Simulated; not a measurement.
# Li4As6O7FCl4, a composed functional: a self-consistent calculation at fixed positions

Program: an electronic-structure code (development build), plane waves with its own PAW datasets. The cell is a crystal's, with a point defect. It was generated, and needn't be a real material.

## Input

Lengths are in Å, energies in eV and positions fractional. Keys for the starting density, mixing and convergence are left out.

```yaml
crystal:
  lattice:
    - [-0.041283, 10.291141, 0.302808]
    - [5.213433, -0.020641, 0.099095]
    - [2.472387, 2.372997, -6.69594]
  atoms:
    - { symbol: Li, position: [0.193079, 0.329501, 0.268835] }
    - { symbol: Li, position: [0.682838, 0.356586, 0.270508] }
    - { symbol: Li, position: [0.317265, 0.637004, 0.714055] }
    - { symbol: Li, position: [0.826827, 0.645233, 0.717854] }
    - { symbol: As, position: [0.254474, 0.035809, 0.980615] }
    - { symbol: As, position: [0.753153, 0.011174, 0.988585] }
    - { symbol: As, position: [0.005706, 0.483184, 0.995468] }
    - { symbol: As, position: [0.495464, 0.486797, 0.009836] }
    - { symbol: As, position: [0.007689, 0.011349, 0.990461] }
    - { symbol: As, position: [0.501421, 0.01395, 0.992338] }
    - { symbol: O, position: [0.113266, 0.254711, 0.991342] }
    - { symbol: O, position: [0.617125, 0.223944, 0.020986] }
    - { symbol: O, position: [0.127696, 0.752372, 0.995] }
    - { symbol: O, position: [0.626037, 0.739707, 0.007314] }
    - { symbol: O, position: [0.379317, 0.756294, 0.005284] }
    - { symbol: O, position: [0.873804, 0.74873, 0.01071] }
    - { symbol: F, position: [0.382427, 0.249155, 0.987658] }
    - { symbol: O, position: [0.871814, 0.254409, 0.998377] }
    - { symbol: Cl, position: [0.382621, 0.261719, 0.504222] }
    - { symbol: Cl, position: [0.879466, 0.24426, 0.506069] }
    - { symbol: Cl, position: [0.113851, 0.758578, 0.494252] }
    - { symbol: Cl, position: [0.637609, 0.761756, 0.484285] }
kpoints:
  mp_grid: { grid: [2, 4, 3], shift: [0.0, 0.5, 0.0] }
magnetization:
  spin_polarized: false
scf:
  occupations: { method: fermi_dirac }
  lower_state_search: "off"
hamiltonian:
  pseudopotentials: { kind: paw }
  xc: { exchange: { slater: 0.82, rpw86: 0.18 }, correlation: lda }
basis:
  ecutwfc: 420
```

## Result

- Free energy: -38542.2773 eV per cell, -1751.9217 eV per atom (its zero depends on the PAW datasets)
- Energy extrapolated to zero smearing: -38542.1462 eV per cell
- Valence electrons: 179
- k-points at the start of the run: 12
- Spin: not polarised

Electrons near each atom are the smooth valence density's integral over a sphere (radii in Å: Li 1.40, As 1.40, O 0.95, F 0.96, Cl 1.28). The spheres may overlap, only waves up to 11 Å⁻¹ are summed, and the values aren't ionic charges.

| Atom | Electrons |
|---|---|
| Li 1 | 2.29 |
| Li 2 | 2.31 |
| Li 3 | 2.27 |
| Li 4 | 2.29 |
| As 5 | 15.43 |
| As 6 | 15.55 |
| As 7 | 15.92 |
| As 8 | 15.53 |
| As 9 | 16.01 |
| As 10 | 16.22 |
| O 11 | 6.17 |
| O 12 | 5.99 |
| O 13 | 5.84 |
| O 14 | 5.82 |
| O 15 | 5.86 |
| O 16 | 5.82 |
| F 17 | 7.09 |
| O 18 | 5.92 |
| Cl 19 | 6.10 |
| Cl 20 | 6.10 |
| Cl 21 | 6.11 |
| Cl 22 | 6.11 |

Long-wave Fourier components of the smooth valence density, as its integral over the cell times exp(-iG·r), in electrons:

| h k l | d, Å | Re | Im |
|---|---|---|---|
| 1 0 0 | 9.804 | -0.60 | -0.92 |
| 0 0 1 | 6.809 | 100 | 2.64 |
| 1 0 1 | 6.619 | 0.68 | 0.37 |
| 1 0 -1 | 4.932 | -3.82 | -4.33 |
| 0 1 0 | 4.929 | 20.5 | -8.95 |
| 2 0 0 | 4.902 | 21.5 | 1.00 |
| 0 1 1 | 4.807 | 20.7 | -5.02 |
| 2 0 1 | 4.720 | 18.7 | -0.68 |
| 1 -1 0 | 4.604 | 2.75 | -0.58 |
| 1 1 1 | 4.520 | -2.73 | -1.36 |
| 1 1 0 | 4.227 | -3.18 | 2.27 |
| 1 -1 -1 | 4.137 | 0.43 | 0.90 |
| 2 -1 0 | 3.676 | -33.1 | 0.90 |
| 2 1 1 | 3.642 | -31.0 | -0.42 |

This state isn't known to be the ground state.
